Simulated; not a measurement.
# La2Cu8P6, PBEsol: a self-consistent calculation at fixed positions

Program: an electronic-structure code (development build), plane waves with its own PAW datasets. The cell is strained, with displaced atoms. It was generated, and needn't be a real material.

## Input

Lengths are in Å, energies in eV and positions fractional. Keys for the starting density, mixing and convergence are left out.

```yaml
crystal:
  lattice:
    - [5.752084, -0.001491, 0.02197]
    - [-0.001491, 5.749621, 0.005192]
    - [0.02791, 0.006596, 7.289305]
  atoms:
    - { symbol: La, position: [0.254874, 0.247001, 0.02899] }
    - { symbol: La, position: [0.729203, 0.735256, 0.965211] }
    - { symbol: Cu, position: [0.48845, 0.0171, 0.679179] }
    - { symbol: Cu, position: [0.487829, 0.486527, 0.671276] }
    - { symbol: Cu, position: [0.015751, 0.479282, 0.66674] }
    - { symbol: Cu, position: [0.030448, 0.009218, 0.673148] }
    - { symbol: Cu, position: [0.980363, 0.993337, 0.336843] }
    - { symbol: Cu, position: [0.972914, 0.520361, 0.349109] }
    - { symbol: Cu, position: [0.520103, 0.519715, 0.330769] }
    - { symbol: Cu, position: [0.520208, 0.976376, 0.317276] }
    - { symbol: P, position: [0.744813, 0.246529, 0.85919] }
    - { symbol: P, position: [0.241686, 0.7326, 0.850527] }
    - { symbol: P, position: [0.245804, 0.762956, 0.159281] }
    - { symbol: P, position: [0.771642, 0.24821, 0.150801] }
    - { symbol: P, position: [0.262335, 0.23215, 0.466949] }
    - { symbol: P, position: [0.746447, 0.737634, 0.541296] }
kpoints:
  mp_grid: { grid: [3, 3, 3], shift: [0.5, 0.5, 0.0] }
magnetization:
  spin_polarized: false
scf:
  occupations: { method: fermi_dirac }
  lower_state_search: "off"
hamiltonian:
  pseudopotentials: { kind: paw }
  xc: pbesol
basis:
  ecutwfc: 420
```

## Result

- Free energy: -69481.1459 eV per cell, -4342.5716 eV per atom (its zero depends on the PAW datasets)
- Energy extrapolated to zero smearing: -69481.1090 eV per cell
- Valence electrons: 204
- k-points at the start of the run: 14
- Spin: not polarised

Electrons near each atom are the smooth valence density's integral over a sphere (radii in Å: La 1.40, Cu 1.40, P 1.39). The spheres may overlap, only waves up to 11 Å⁻¹ are summed, and the values aren't ionic charges.

| Atom | Electrons |
|---|---|
| La 1 | 8.36 |
| La 2 | 8.35 |
| Cu 3 | 18.85 |
| Cu 4 | 18.91 |
| Cu 5 | 18.87 |
| Cu 6 | 18.83 |
| Cu 7 | 18.90 |
| Cu 8 | 18.86 |
| Cu 9 | 18.85 |
| Cu 10 | 18.89 |
| P 11 | 4.91 |
| P 12 | 4.82 |
| P 13 | 4.81 |
| P 14 | 4.92 |
| P 15 | 4.83 |
| P 16 | 4.92 |

Long-wave Fourier components of the smooth valence density, as its integral over the cell times exp(-iG·r), in electrons:

| h k l | d, Å | Re | Im |
|---|---|---|---|
| 0 0 1 | 7.289 | -50.3 | 1.70 |
| 1 0 0 | 5.752 | -1.42 | 1.80 |
| 0 1 0 | 5.750 | -0.30 | 1.03 |
| 1 0 1 | 4.532 | 5.41 | -0.19 |
| 0 1 1 | 4.518 | 10.7 | -2.40 |
| 0 1 -1 | 4.510 | -4.79 | 0.40 |
| 1 0 -1 | 4.499 | -14.7 | -1.78 |
| 1 -1 0 | 4.067 | 8.32 | -1.13 |
| 1 1 0 | 4.065 | -7.83 | -5.35 |
| 0 0 2 | 3.645 | -55.1 | 2.41 |
| 1 1 1 | 3.561 | -0.78 | 0.39 |
| 1 -1 1 | 3.558 | 1.14 | 1.16 |
| 1 -1 -1 | 3.546 | -3.70 | 1.65 |
| 1 1 -1 | 3.540 | 1.91 | 1.56 |

This state isn't known to be the ground state.
